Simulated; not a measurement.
# Zr3Mn3Ge3, a composed functional: a self-consistent calculation at fixed positions

Program: an electronic-structure code (development build), plane waves with its own PAW datasets. The cell is a known structure type with other elements put in, then strained and with its atoms displaced. It was generated, and needn't be a real material.

## Input

Lengths are in Å, energies in eV and positions fractional. Keys for the starting density, mixing and convergence are left out.

```yaml
crystal:
  lattice:
    - [6.430059, 0.029472, 0.002212]
    - [-3.189506, 5.498363, -0.001754]
    - [0.001228, -0.000415, 3.570523]
  atoms:
    - { symbol: Zr, position: [0.580921, 0.991076, 0.521187] }
    - { symbol: Zr, position: [0.414978, 0.412577, 0.518088] }
    - { symbol: Zr, position: [0.995323, 0.572137, 0.521087] }
    - { symbol: Mn, position: [0.248397, 0.996422, 0.011273] }
    - { symbol: Mn, position: [0.746961, 0.741132, 0.001687] }
    - { symbol: Mn, position: [0.998596, 0.2415, 0.009976] }
    - { symbol: Ge, position: [0.324139, 0.664099, 0.020703] }
    - { symbol: Ge, position: [0.675351, 0.338942, 0.982196] }
    - { symbol: Ge, position: [0.000518, 0.998198, 0.509031] }
kpoints:
  mp_grid: { grid: [3, 3, 5], shift: [0.5, 0.5, 0.5] }
magnetization:
  spin_polarized: false
scf:
  occupations: { method: fermi_dirac }
  lower_state_search: "off"
hamiltonian:
  pseudopotentials: { kind: paw }
  xc:
    exchange: { pbe: { weight: 1.0, kappa: 0.894, mu: 0.2555 } }
    correlation: lyp
basis:
  ecutwfc: 420
```

## Result

- Free energy: -37296.9828 eV per cell, -4144.1092 eV per atom (its zero depends on the PAW datasets)
- Energy extrapolated to zero smearing: -37296.8495 eV per cell
- Valence electrons: 123
- k-points at the start of the run: 23
- Spin: not polarised

Electrons near each atom are the smooth valence density's integral over a sphere (radii in Å: Zr 1.40, Mn 1.40, Ge 1.40). The spheres may overlap, only waves up to 11 Å⁻¹ are summed, and the values aren't ionic charges.

| Atom | Electrons |
|---|---|
| Zr 1 | 10.43 |
| Zr 2 | 10.43 |
| Zr 3 | 10.51 |
| Mn 4 | 15.02 |
| Mn 5 | 15.03 |
| Mn 6 | 15.09 |
| Ge 7 | 13.83 |
| Ge 8 | 13.86 |
| Ge 9 | 13.79 |

Long-wave Fourier components of the smooth valence density, as the integral over the cell of the density times exp(-iG·r), in electrons:

| h k l | d, Å | Re | Im |
|---|---|---|---|
| 1 0 0 | 5.577 | 7.43 | 0.13 |
| 1 -1 0 | 5.532 | 6.13 | -0.29 |
| 0 1 0 | 5.513 | 5.56 | 0.29 |
| 0 0 1 | 3.571 | 23.8 | 1.51 |
| 2 -1 0 | 3.215 | 11.8 | 9.89 |
| 1 1 0 | 3.204 | 11.7 | -11.5 |
| 1 -2 0 | 3.178 | 11.2 | -8.15 |
| 1 0 1 | 3.008 | -6.52 | -0.41 |
| 1 0 -1 | 3.006 | -0.86 | 0.66 |
| 1 -1 1 | 3.001 | -2.86 | -0.87 |
| 1 -1 -1 | 2.999 | -6.64 | -0.54 |
| 0 1 -1 | 2.997 | -6.35 | 1.05 |
| 0 1 1 | 2.997 | -3.45 | -0.27 |
| 2 0 0 | 2.788 | -0.83 | -0.04 |

This state isn't known to be the ground state. Spin polarisation was switched off, and a magnetic state may lie much lower.
